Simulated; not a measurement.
# Re2Ga4Ca2, r2SCAN: a self-consistent calculation at fixed positions

Program: an electronic-structure code (development build), plane waves with its own PAW datasets. The cell is disordered. It was generated, and needn't be a real material.

## Input

Lengths are in Å, energies in eV and positions fractional. Keys for the starting density, mixing and convergence are left out.

```yaml
crystal:
  lattice:
    - [5.061101, -0.928088, -0.172971]
    - [-0.33842, 6.60144, 0.120548]
    - [-0.290763, -0.470932, 5.504751]
  atoms:
    - { symbol: Re, position: [0.178801, 0.660844, 0.265662] }
    - { symbol: Re, position: [0.458116, 0.064501, 0.476518] }
    - { symbol: Ga, position: [0.159672, 0.243948, 0.166364] }
    - { symbol: Ga, position: [0.51632, 0.477775, 0.510409] }
    - { symbol: Ga, position: [0.038278, 0.231988, 0.610206] }
    - { symbol: Ga, position: [0.843943, 0.835594, 0.539881] }
    - { symbol: Ca, position: [0.647832, 0.996771, 0.979175] }
    - { symbol: Ca, position: [0.628681, 0.509118, 0.014072] }
kpoints:
  mp_grid: { grid: [4, 3, 3], shift: [0.5, 0.0, 0.0] }
magnetization:
  spin_polarized: false
scf:
  occupations: { method: methfessel_paxton, width: 0.0863 }
  lower_state_search: "off"
hamiltonian:
  pseudopotentials: { kind: paw }
  xc: r2scan
basis:
  ecutwfc: 500
```

## Result

- Free energy: -40560.8827 eV per cell, -5070.1103 eV per atom (its zero depends on the PAW datasets)
- Energy extrapolated to zero smearing: -40560.8837 eV per cell
- Valence electrons: 102
- k-points at the start of the run: 18
- Spin: not polarised

Electrons near each atom are the smooth valence density's integral over a sphere (radii in Å: Re 1.40, Ga 1.40, Ca 1.40). The spheres may overlap, only waves up to 11 Å⁻¹ are summed, and the values aren't ionic charges.

| Atom | Electrons |
|---|---|
| Re 1 | 13.35 |
| Re 2 | 13.41 |
| Ga 3 | 12.12 |
| Ga 4 | 12.18 |
| Ga 5 | 11.96 |
| Ga 6 | 12.05 |
| Ca 7 | 8.50 |
| Ca 8 | 8.55 |

Long-wave Fourier components of the smooth valence density, as its integral over the cell times exp(-iG·r), in electrons:

| h k l | d, Å | Re | Im |
|---|---|---|---|
| 0 1 0 | 6.410 | 1.19 | -8.44 |
| 0 0 1 | 5.500 | -23.2 | -12.9 |
| 1 0 0 | 4.990 | -4.39 | -3.87 |
| 1 -1 0 | 4.485 | 15.2 | 7.65 |
| 0 1 -1 | 4.356 | -9.08 | -7.68 |
| 0 1 1 | 4.013 | -0.89 | 6.02 |
| 1 0 -1 | 3.867 | 18.7 | 2.54 |
| 1 1 0 | 3.552 | -7.88 | 3.59 |
| 1 0 1 | 3.545 | -16.6 | 0.96 |
| 1 -1 -1 | 3.511 | -6.03 | -2.67 |
| 1 -1 1 | 3.442 | -10.2 | 12.1 |
| 0 2 0 | 3.205 | 0.09 | -6.83 |
| 1 1 -1 | 3.142 | -5.78 | -7.32 |
| 1 -2 0 | 3.044 | -23.1 | 15.0 |

This state isn't known to be the ground state.
